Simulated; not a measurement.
# GaHGeCa, a composed functional: a self-consistent calculation at fixed positions

Program: an electronic-structure code (development build), plane waves with its own PAW datasets. The cell is strained, with displaced atoms. It was generated, and needn't be a real material.

## Input

Lengths are in Å, energies in eV and positions fractional. Keys for the starting density, mixing and convergence are left out.

```yaml
crystal:
  lattice:
    - [2.103252, 3.629821, -0.025679]
    - [-2.086144, 3.619944, -0.030868]
    - [0.005999, -0.037749, 4.917432]
  atoms:
    - { symbol: Ga, position: [0.690141, 0.671897, 0.56027] }
    - { symbol: H, position: [0.68008, 0.681082, 0.928039] }
    - { symbol: Ge, position: [0.328523, 0.34306, 0.399587] }
    - { symbol: Ca, position: [0.019253, 0.992734, 0.998769] }
kpoints:
  mp_grid: { grid: [5, 5, 4], shift: [0.0, 0.0, 0.5] }
magnetization:
  spin_polarized: false
scf:
  occupations: { method: fermi_dirac }
  lower_state_search: "off"
hamiltonian:
  pseudopotentials: { kind: paw }
  xc: { exchange: { rpw86: 0.34, slater: 0.66 }, correlation: pbesol }
basis:
  ecutwfc: 420
```

## Result

- Free energy: -9762.5863 eV per cell, -2440.6466 eV per atom (its zero depends on the PAW datasets)
- Energy extrapolated to zero smearing: -9762.5821 eV per cell
- Valence electrons: 38
- k-points at the start of the run: 50
- Spin: not polarised

Electrons near each atom are the smooth valence density's integral over a sphere (radii in Å: Ga 1.40, H 0.66, Ge 1.40, Ca 1.40). The spheres may overlap, only waves up to 11 Å⁻¹ are summed, and the values aren't ionic charges.

| Atom | Electrons |
|---|---|
| Ga 1 | 12.19 |
| H 2 | 0.63 |
| Ge 3 | 13.04 |
| Ca 4 | 8.42 |

Long-wave Fourier components of the smooth valence density, as its integral over the cell times exp(-iG·r), in electrons:

| h k l | d, Å | Re | Im |
|---|---|---|---|
| 0 0 1 | 4.917 | -11.6 | -2.55 |
| 1 0 0 | 3.635 | -2.74 | -0.28 |
| 1 1 0 | 3.624 | -5.66 | 0.80 |
| 0 1 0 | 3.620 | -4.56 | 0.84 |
| 1 1 -1 | 2.939 | 6.37 | -1.70 |
| 1 0 -1 | 2.931 | 20.2 | -2.45 |
| 0 1 -1 | 2.929 | 21.3 | -1.60 |
| 1 0 1 | 2.915 | 3.51 | 0.30 |
| 0 1 1 | 2.901 | 5.42 | 1.35 |
| 1 1 1 | 2.896 | 21.6 | -0.91 |
| 0 0 2 | 2.458 | 13.5 | 3.07 |
| 2 1 0 | 2.097 | 18.5 | -3.17 |
| 1 -1 0 | 2.095 | 18.8 | -0.76 |
| 1 2 0 | 2.089 | 18.7 | -2.44 |

This state isn't known to be the ground state.
